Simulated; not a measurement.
# Si2La2Ru2, r2SCAN: a self-consistent calculation at fixed positions

Program: an electronic-structure code (development build), plane waves with its own PAW datasets. The cell is strained, with displaced atoms. It was generated, and needn't be a real material.

## Input

Lengths are in Å, energies in eV and positions fractional. Keys for the starting density, mixing and convergence are left out.

```yaml
crystal:
  lattice:
    - [4.20097, 0.03212, 0.029744]
    - [0.03212, 3.975314, -0.026975]
    - [0.049995, -0.04534, 7.042367]
  atoms:
    - { symbol: Si, position: [0.247364, 0.247438, 0.187724] }
    - { symbol: Si, position: [0.794813, 0.767131, 0.828598] }
    - { symbol: La, position: [0.268153, 0.278627, 0.679035] }
    - { symbol: La, position: [0.755906, 0.685271, 0.348129] }
    - { symbol: Ru, position: [0.733007, 0.261212, 0.006118] }
    - { symbol: Ru, position: [0.219578, 0.76263, 0.991683] }
kpoints:
  mp_grid: { grid: [4, 5, 3], shift: [0.0, 0.5, 0.5] }
magnetization:
  spin_polarized: false
scf:
  occupations: { method: methfessel_paxton, width: 0.0143 }
  lower_state_search: "off"
hamiltonian:
  pseudopotentials: { kind: paw }
  xc: r2scan
basis:
  ecutwfc: 500
```

## Result

- Free energy: -25592.6348 eV per cell, -4265.4391 eV per atom (its zero depends on the PAW datasets)
- Energy extrapolated to zero smearing: -25592.6348 eV per cell
- Valence electrons: 62
- k-points at the start of the run: 31
- Spin: not polarised

Electrons near each atom are the smooth valence density's integral over a sphere (radii in Å: Si 1.40, La 1.40, Ru 1.40). The spheres may overlap, only waves up to 11 Å⁻¹ are summed, and the values aren't ionic charges.

| Atom | Electrons |
|---|---|
| Si 1 | 3.84 |
| Si 2 | 4.23 |
| La 3 | 8.37 |
| La 4 | 8.33 |
| Ru 5 | 15.56 |
| Ru 6 | 15.64 |

Long-wave Fourier components of the smooth valence density, as its integral over the cell times exp(-iG·r), in electrons:

| h k l | d, Å | Re | Im |
|---|---|---|---|
| 0 0 1 | 7.041 | 22.9 | 0.84 |
| 1 0 0 | 4.200 | 1.23 | 0.08 |
| 0 1 0 | 3.975 | -3.06 | -0.41 |
| 1 0 1 | 3.630 | 8.40 | -0.66 |
| 1 0 -1 | 3.585 | -5.68 | -0.35 |
| 0 0 2 | 3.521 | 14.8 | 1.41 |
| 0 1 -1 | 3.481 | -2.64 | -1.44 |
| 0 1 1 | 3.442 | 5.97 | 0.63 |
| 1 1 0 | 2.910 | 9.69 | 1.55 |
| 1 -1 0 | 2.864 | -9.18 | -5.67 |
| 1 0 2 | 2.717 | -4.37 | 2.08 |
| 1 1 1 | 2.690 | 17.7 | 1.59 |
| 1 1 -1 | 2.689 | 22.0 | 1.86 |
| 1 0 -2 | 2.679 | 5.78 | 0.37 |

This state isn't known to be the ground state.
